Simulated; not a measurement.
# Ta2Bi4S7, PBE: a self-consistent calculation at fixed positions

Program: an electronic-structure code (development build), plane waves with its own PAW datasets. The cell is a crystal's, with a point defect. It was generated, and needn't be a real material.

## Input

Lengths are in Å, energies in eV and positions fractional. Keys for the starting density, mixing and convergence are left out.

```yaml
crystal:
  lattice:
    - [-0.021389, 3.916418, -0.008371]
    - [6.796737, -1.995534, 0.034479]
    - [-0.502971, 1.986031, -11.757436]
  atoms:
    - { symbol: Ta, position: [0.995613, 0.994067, 0.999739] }
    - { symbol: Ta, position: [0.99684, 0.506442, 0.501175] }
    - { symbol: Bi, position: [0.222819, 0.082928, 0.630314] }
    - { symbol: Bi, position: [0.774736, 0.914287, 0.364391] }
    - { symbol: Bi, position: [0.349136, 0.563798, 0.860797] }
    - { symbol: Bi, position: [0.653412, 0.441815, 0.133496] }
    - { symbol: S, position: [0.681711, 0.307695, 0.936934] }
    - { symbol: S, position: [0.323072, 0.694816, 0.067112] }
    - { symbol: S, position: [9.8e-05, 0.825021, 0.829493] }
    - { symbol: S, position: [0.00117, 0.175492, 0.170728] }
    - { symbol: S, position: [0.364949, 0.181142, 0.431021] }
    - { symbol: S, position: [0.849068, 0.36346, 0.673251] }
    - { symbol: S, position: [0.15519, 0.64254, 0.326377] }
kpoints:
  mp_grid: { grid: [5, 3, 2], shift: [0.0, 0.0, 0.5] }
magnetization:
  spin_polarized: false
scf:
  occupations: { method: fermi_dirac }
  lower_state_search: "off"
hamiltonian:
  pseudopotentials: { kind: paw }
  xc: pbe
basis:
  ecutwfc: 420
```

## Result

- Free energy: -75762.7774 eV per cell, -5827.9060 eV per atom (its zero depends on the PAW datasets)
- Energy extrapolated to zero smearing: -75762.5898 eV per cell
- Valence electrons: 128
- k-points at the start of the run: 15
- Spin: not polarised

Electrons near each atom are the smooth valence density's integral over a sphere (radii in Å: Ta 1.40, Bi 1.40, S 1.32). The spheres may overlap, only waves up to 11 Å⁻¹ are summed, and the values aren't ionic charges.

| Atom | Electrons |
|---|---|
| Ta 1 | 11.12 |
| Ta 2 | 11.05 |
| Bi 3 | 12.76 |
| Bi 4 | 12.73 |
| Bi 5 | 12.78 |
| Bi 6 | 12.82 |
| S 7 | 5.38 |
| S 8 | 5.36 |
| S 9 | 5.54 |
| S 10 | 5.49 |
| S 11 | 5.37 |
| S 12 | 5.47 |
| S 13 | 5.49 |

Long-wave Fourier components of the smooth valence density, as its integral over the cell times exp(-iG·r), in electrons:

| h k l | d, Å | Re | Im |
|---|---|---|---|
| 0 0 1 | 11.751 | 4.94 | -2.40 |
| 0 1 0 | 6.779 | -4.92 | -2.95 |
| 0 1 -1 | 5.993 | -11.0 | 5.32 |
| 0 0 2 | 5.875 | 14.2 | 3.12 |
| 0 1 1 | 5.758 | -4.88 | 2.66 |
| 0 1 -2 | 4.545 | 23.2 | -4.29 |
| 0 1 2 | 4.341 | -20.2 | -0.87 |
| 0 0 3 | 3.917 | 0.77 | -3.39 |
| 1 -1 1 | 3.735 | 13.4 | 2.40 |
| 1 -1 0 | 3.716 | 9.31 | -3.70 |
| 1 0 0 | 3.710 | 13.9 | -2.10 |
| 1 0 1 | 3.700 | 8.52 | 3.99 |
| 0 1 -3 | 3.462 | 28.9 | 0.50 |
| 1 -1 2 | 3.422 | -22.6 | -2.54 |

This state isn't known to be the ground state.
